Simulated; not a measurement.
# VZrF6, PBE with spin-orbit coupling: a self-consistent calculation at fixed positions

Program: an electronic-structure code (development build), plane waves with its own PAW datasets. The cell is a known structure type with other elements put in, at an estimated volume. It was generated, and needn't be a real material.

## Input

Lengths are in Å, energies in eV and positions fractional. Keys for the starting density, mixing and convergence are left out.

```yaml
crystal:
  lattice:
    - [0.0, 4.0760663, 4.0760663]
    - [4.0760663, 0.0, 4.0760663]
    - [4.0760663, 4.0760663, 0.0]
  atoms:
    - { symbol: V, position: [0.0, 0.0, 0.0], spin: 2, spin_axis: [0.34571, 0.61588, -0.70793] }
    - { symbol: Zr, position: [0.5, 0.5, 0.5] }
    - { symbol: F, position: [0.748, 0.252, 0.252] }
    - { symbol: F, position: [0.252, 0.748, 0.252] }
    - { symbol: F, position: [0.252, 0.748, 0.748] }
    - { symbol: F, position: [0.748, 0.252, 0.748] }
    - { symbol: F, position: [0.252, 0.252, 0.748] }
    - { symbol: F, position: [0.748, 0.748, 0.252] }
kpoints:
  mp_grid: { grid: [4, 4, 4], shift: [0.0, 0.0, 0.0] }
magnetization:
  noncollinear: true
  spin_orbit: true
scf:
  occupations: { method: gaussian, width: 0.0365 }
hamiltonian:
  pseudopotentials: { kind: paw_fr }
  xc: pbe
basis:
  ecutwfc: 420
```

## Result

- Free energy: -11957.1386 eV per cell, -1494.6423 eV per atom (its zero depends on the PAW datasets)
- Energy extrapolated to zero smearing: -11957.1386 eV per cell
- Valence electrons: 67
- k-points at the start of the run: 36
- Spin: spinor wavefunctions
- Total spin moment of the cell: about (1.0, 1.9, -2.1) μB

Electrons near each atom are the smooth valence density's integral over a sphere (radii in Å: V 1.40, Zr 1.40, F 0.96). The spheres may overlap, only waves up to 11 Å⁻¹ are summed, and the values aren't ionic charges. The spin moments are the program's own, under a smooth weight round each atom that overlaps its neighbours', so an atom can show some of a neighbour's spin and they needn't add up to the total.

| Atom | Electrons | Spin moment (x, y, z), μB |
|---|---|---|
| V 1 | 12.29 | 0.81, 1.44, -1.66 |
| Zr 2 | 10.44 | 0.03, 0.06, -0.07 |
| F 3 | 6.75 | 0.04, 0.07, -0.08 |
| F 4 | 6.75 | 0.04, 0.07, -0.08 |
| F 5 | 6.75 | 0.04, 0.07, -0.08 |
| F 6 | 6.75 | 0.04, 0.07, -0.08 |
| F 7 | 6.75 | 0.04, 0.07, -0.08 |
| F 8 | 6.75 | 0.04, 0.07, -0.08 |

Long-wave Fourier components of the smooth valence density, as its integral over the cell times exp(-iG·r), in electrons:

| h k l | d, Å | Re | Im |
|---|---|---|---|
| 0 0 1 | 4.707 | 1.60 | 0.00 |
| 0 1 0 | 4.707 | 1.60 | 0.00 |
| 1 0 0 | 4.707 | 1.60 | 0.00 |
| 1 1 1 | 4.707 | 1.60 | 0.00 |
| 0 1 1 | 4.076 | 29.8 | 0.00 |
| 1 0 1 | 4.076 | 29.8 | 0.00 |
| 1 1 0 | 4.076 | 29.8 | 0.00 |
| 0 1 -1 | 2.882 | 2.93 | 0.00 |
| 1 0 -1 | 2.882 | 2.93 | 0.00 |
| 1 1 2 | 2.882 | 2.93 | 0.00 |
| 1 2 1 | 2.882 | 2.93 | 0.00 |
| 1 -1 0 | 2.882 | 2.93 | 0.00 |
| 2 1 1 | 2.882 | 2.93 | 0.00 |
| 0 1 2 | 2.458 | 2.76 | 0.00 |

This state isn't known to be the ground state.
